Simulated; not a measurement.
# N2Ti2I2, revPBE0: a self-consistent calculation at fixed positions

Program: an electronic-structure code (development build), plane waves with its own PAW datasets. The cell is strained, with displaced atoms. It was generated, and needn't be a real material.

## Input

Lengths are in Å, energies in eV and positions fractional. Keys for the starting density, mixing and convergence are left out.

```yaml
crystal:
  lattice:
    - [4.075972, 0.038131, 0.007032]
    - [0.034009, 3.556885, -0.09538]
    - [0.015978, -0.242996, 9.012847]
  atoms:
    - { symbol: "N", position: [0.970628, 0.002583, 0.972423] }
    - { symbol: "N", position: [0.524808, 0.475595, 0.030733] }
    - { symbol: Ti, position: [0.987173, 0.47716, 0.070443], spin: 1.0 }
    - { symbol: Ti, position: [0.533904, 0.957694, 0.921277], spin: 1.0 }
    - { symbol: I, position: [0.999431, 0.988169, 0.318077] }
    - { symbol: I, position: [0.468501, 0.484351, 0.688224] }
kpoints:
  mp_grid: { grid: [3, 3, 1], shift: [0, 0, 0] }
magnetization:
  spin_polarized: true
scf:
  occupations: { method: fermi_dirac }
hamiltonian:
  pseudopotentials: { kind: paw }
  xc: revpbe0
basis:
  ecutwfc: 420
```

## Result

The hybrid ran on the mesh above. Its free energy and density were then corrected to a 5×5×2 mesh, by adding the change that a revPBE run showed between the two meshes.

- Free energy: -20822.7307 eV per cell, -3470.4551 eV per atom (its zero depends on the PAW datasets)
- Valence electrons: 68
- k-points at the start of the run: 5
- Spin: collinear, with every site's spin moment under 0.01 μB

Electrons near each atom are the smooth valence density's integral over a sphere (radii in Å: N 1.02, Ti 1.40, I 1.40). The spheres may overlap, only waves up to 11 Å⁻¹ are summed, and the values aren't ionic charges.

| Atom | Electrons |
|---|---|
| N 1 | 5.09 |
| N 2 | 5.01 |
| Ti 3 | 11.49 |
| Ti 4 | 11.48 |
| I 5 | 15.15 |
| I 6 | 15.18 |

Long-wave Fourier components of the smooth valence density, as its integral over the cell times exp(-iG·r), in electrons:

| h k l | d, Å | Re | Im |
|---|---|---|---|
| 0 0 1 | 9.003 | 16.7 | 0.63 |
| 0 0 2 | 4.502 | 0.66 | 1.16 |
| 1 0 0 | 4.075 | 0.37 | 1.62 |
| 1 0 1 | 3.719 | 1.45 | -23.1 |
| 1 0 -1 | 3.707 | -1.85 | 31.8 |
| 0 1 0 | 3.553 | -0.12 | 0.05 |
| 0 1 -1 | 3.367 | -0.92 | 12.4 |
| 0 1 1 | 3.245 | -0.48 | -11.6 |
| 1 0 2 | 3.028 | -1.08 | 9.44 |
| 1 0 -2 | 3.015 | 3.40 | -1.80 |
| 0 0 3 | 3.001 | 27.3 | -1.11 |
| 0 1 -2 | 2.865 | 3.63 | -27.3 |
| 0 1 2 | 2.719 | -3.50 | 26.0 |
| 1 1 0 | 2.704 | 11.4 | 2.09 |

This state isn't known to be the ground state. A hybrid can settle in a wrong state on a partly filled d or f shell, so these values are doubtful.
